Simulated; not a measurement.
# Cu2C2O12Ba2FeMo, r2SCAN: a self-consistent calculation at fixed positions

Program: an electronic-structure code (development build), plane waves with its own PAW datasets. The cell is a stack of two films. It was generated, and needn't be a real material.

## Input

Lengths are in Å, energies in eV and positions fractional. Keys for the starting density, mixing and convergence are left out.

```yaml
crystal:
  lattice:
    - [5.2821, 0.003832, -0.010501]
    - [2.644802, 5.113043, -0.020569]
    - [-0.019001, -0.028306, 9.56875]
  atoms:
    - { symbol: Cu, position: [0.292514, 0.801613, 0.250828], spin: 1.0 }
    - { symbol: Cu, position: [0.004443, 0.404898, 0.051608], spin: 1.0 }
    - { symbol: C, position: [0.954007, 0.500888, 0.356208] }
    - { symbol: C, position: [0.66507, 0.09477, 0.15357] }
    - { symbol: O, position: [0.218732, 0.507154, 0.352698] }
    - { symbol: O, position: [0.792962, 0.550118, 0.24381] }
    - { symbol: O, position: [0.249063, 0.645898, 0.059979] }
    - { symbol: O, position: [0.388761, 0.103205, 0.155026] }
    - { symbol: O, position: [0.809409, 0.052372, 0.265638] }
    - { symbol: O, position: [0.762341, 0.154888, 0.048371] }
    - { symbol: Ba, position: [0.315686, 0.90208, 0.907202] }
    - { symbol: Ba, position: [0.649194, 0.249, 0.647001] }
    - { symbol: Fe, position: [0.312563, 0.902286, 0.519692], spin: 4.0 }
    - { symbol: Mo, position: [0.982781, 0.575018, 0.776617], spin: 2.0 }
    - { symbol: O, position: [0.298733, 0.408524, 0.901114] }
    - { symbol: O, position: [0.143506, 0.730239, 0.650212] }
    - { symbol: O, position: [0.648997, 0.731278, 0.65166] }
    - { symbol: O, position: [0.814028, 0.399336, 0.898619] }
    - { symbol: O, position: [0.810978, 0.894573, 0.904487] }
    - { symbol: O, position: [0.149814, 0.23217, 0.646222] }
kpoints:
  mp_grid: { grid: [4, 4, 2], shift: [0.5, 0.0, 0.5] }
magnetization:
  spin_polarized: true
scf:
  occupations: { method: fermi_dirac }
hamiltonian:
  pseudopotentials: { kind: paw }
  xc: r2scan
basis:
  ecutwfc: 500
```

## Result

- Free energy: -41961.4590 eV per cell, -2098.0729 eV per atom (its zero depends on the PAW datasets)
- Energy extrapolated to zero smearing: -41961.3769 eV per cell
- Valence electrons: 168
- k-points at the start of the run: 16
- Spin: collinear
- Total spin moment of the cell: about 1.4 μB

Electrons near each atom are the smooth valence density's integral over a sphere (radii in Å: Cu 1.40, C 1.06, O 0.95, Ba 1.40, Fe 1.40, Mo 1.40). The spheres may overlap, only waves up to 11 Å⁻¹ are summed, and the values aren't ionic charges. The spin moments are the program's own, from other spheres that don't overlap.

| Atom | Electrons | Spin moment, μB |
|---|---|---|
| Cu 1 | 18.24 | 0.14 |
| Cu 2 | 18.85 | -0.52 |
| C 3 | 4.41 | -0.14 |
| C 4 | 5.64 | 0.01 |
| O 5 | 5.69 | -0.10 |
| O 6 | 5.83 | -0.11 |
| O 7 | 5.51 | -0.60 |
| O 8 | 5.77 | -0.02 |
| O 9 | 5.92 | -0.08 |
| O 10 | 5.94 | -0.18 |
| Ba 11 | 7.56 | 0.00 |
| Ba 12 | 7.38 | 0.00 |
| Fe 13 | 15.12 | 3.47 |
| Mo 14 | 13.23 | 0.00 |
| O 15 | 5.64 | -0.20 |
| O 16 | 5.71 | 0.11 |
| O 17 | 5.70 | 0.12 |
| O 18 | 5.74 | -0.11 |
| O 19 | 5.59 | -0.18 |
| O 20 | 5.66 | 0.10 |

Long-wave Fourier components of the smooth valence density, as its integral over the cell times exp(-iG·r), in electrons:

| h k l | d, Å | Re | Im |
|---|---|---|---|
| 0 0 1 | 9.569 | 20.6 | -4.33 |
| 0 1 0 | 5.111 | -8.93 | 14.3 |
| 0 0 2 | 4.784 | -6.69 | -15.9 |
| 1 1 0 | 4.695 | -6.12 | -15.9 |
| 1 0 0 | 4.690 | 19.3 | -23.3 |
| 0 1 -1 | 4.519 | -20.2 | -9.52 |
| 0 1 1 | 4.497 | -12.8 | -25.1 |
| 1 1 -1 | 4.226 | -4.82 | 22.6 |
| 1 0 -1 | 4.213 | 27.4 | 6.62 |
| 1 0 1 | 4.210 | 6.52 | 19.4 |
| 1 1 1 | 4.205 | -17.1 | -6.18 |
| 0 1 -2 | 3.503 | 9.95 | -9.57 |
| 0 1 2 | 3.482 | -5.88 | -25.4 |
| 1 1 -2 | 3.362 | 4.26 | -10.9 |

This state isn't known to be the ground state.
